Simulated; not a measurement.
# Ge2Lu2Au2, r2SCAN: a self-consistent calculation at fixed positions

Program: an electronic-structure code (development build), plane waves with its own PAW datasets. The cell is strained, with displaced atoms. It was generated, and needn't be a real material.

## Input

Lengths are in Å, energies in eV and positions fractional. Keys for the starting density, mixing and convergence are left out.

```yaml
crystal:
  lattice:
    - [4.38704, -0.033638, -0.021798]
    - [-2.222651, 3.929498, 0.010083]
    - [-0.035424, -0.001532, 7.085915]
  atoms:
    - { symbol: Ge, position: [0.318104, 0.662225, 0.297338] }
    - { symbol: Ge, position: [0.667473, 0.340362, 0.79516] }
    - { symbol: Lu, position: [0.02224, 0.992538, 0.991163] }
    - { symbol: Lu, position: [0.980109, 0.965231, 0.48431] }
    - { symbol: Au, position: [0.333867, 0.682254, 0.711385] }
    - { symbol: Au, position: [0.655399, 0.293559, 0.2124] }
kpoints:
  mp_grid: { grid: [5, 5, 3], shift: [0.0, 0.0, 0.0] }
magnetization:
  spin_polarized: false
scf:
  occupations: { method: gaussian, width: 0.1125 }
  lower_state_search: "off"
hamiltonian:
  pseudopotentials: { kind: paw }
  xc: r2scan
basis:
  ecutwfc: 500
```

## Result

- Free energy: -64424.8682 eV per cell, -10737.4780 eV per atom (its zero depends on the PAW datasets)
- Energy extrapolated to zero smearing: -64424.8662 eV per cell
- Valence electrons: 116
- k-points at the start of the run: 38
- Spin: not polarised

Electrons near each atom are the smooth valence density's integral over a sphere (radii in Å: Ge 1.40, Lu 1.40, Au 1.40). The spheres may overlap, only waves up to 11 Å⁻¹ are summed, and the values aren't ionic charges.

| Atom | Electrons |
|---|---|
| Ge 1 | 13.16 |
| Ge 2 | 13.12 |
| Lu 3 | 22.81 |
| Lu 4 | 22.83 |
| Au 5 | 18.04 |
| Au 6 | 18.06 |

Long-wave Fourier components of the smooth valence density, as the integral over the cell of the density times exp(-iG·r), in electrons:

| h k l | d, Å | Re | Im |
|---|---|---|---|
| 0 0 1 | 7.086 | -0.20 | -0.96 |
| 0 1 0 | 3.912 | 17.2 | 4.53 |
| 1 -1 0 | 3.851 | 9.90 | -5.31 |
| 1 0 0 | 3.802 | 13.4 | -1.25 |
| 0 0 2 | 3.543 | -4.38 | 5.14 |
| 0 1 -1 | 3.426 | 7.46 | -11.3 |
| 0 1 1 | 3.424 | -5.53 | -16.8 |
| 1 -1 -1 | 3.396 | 2.81 | -12.6 |
| 1 -1 1 | 3.372 | -2.72 | -10.7 |
| 1 0 -1 | 3.363 | -4.24 | 6.52 |
| 1 0 1 | 3.338 | 3.61 | 4.75 |
| 0 1 -2 | 2.627 | 45.9 | 1.92 |
| 0 1 2 | 2.625 | 43.7 | 7.41 |
| 1 -1 -2 | 2.619 | 48.3 | -9.76 |

This state isn't known to be the ground state.
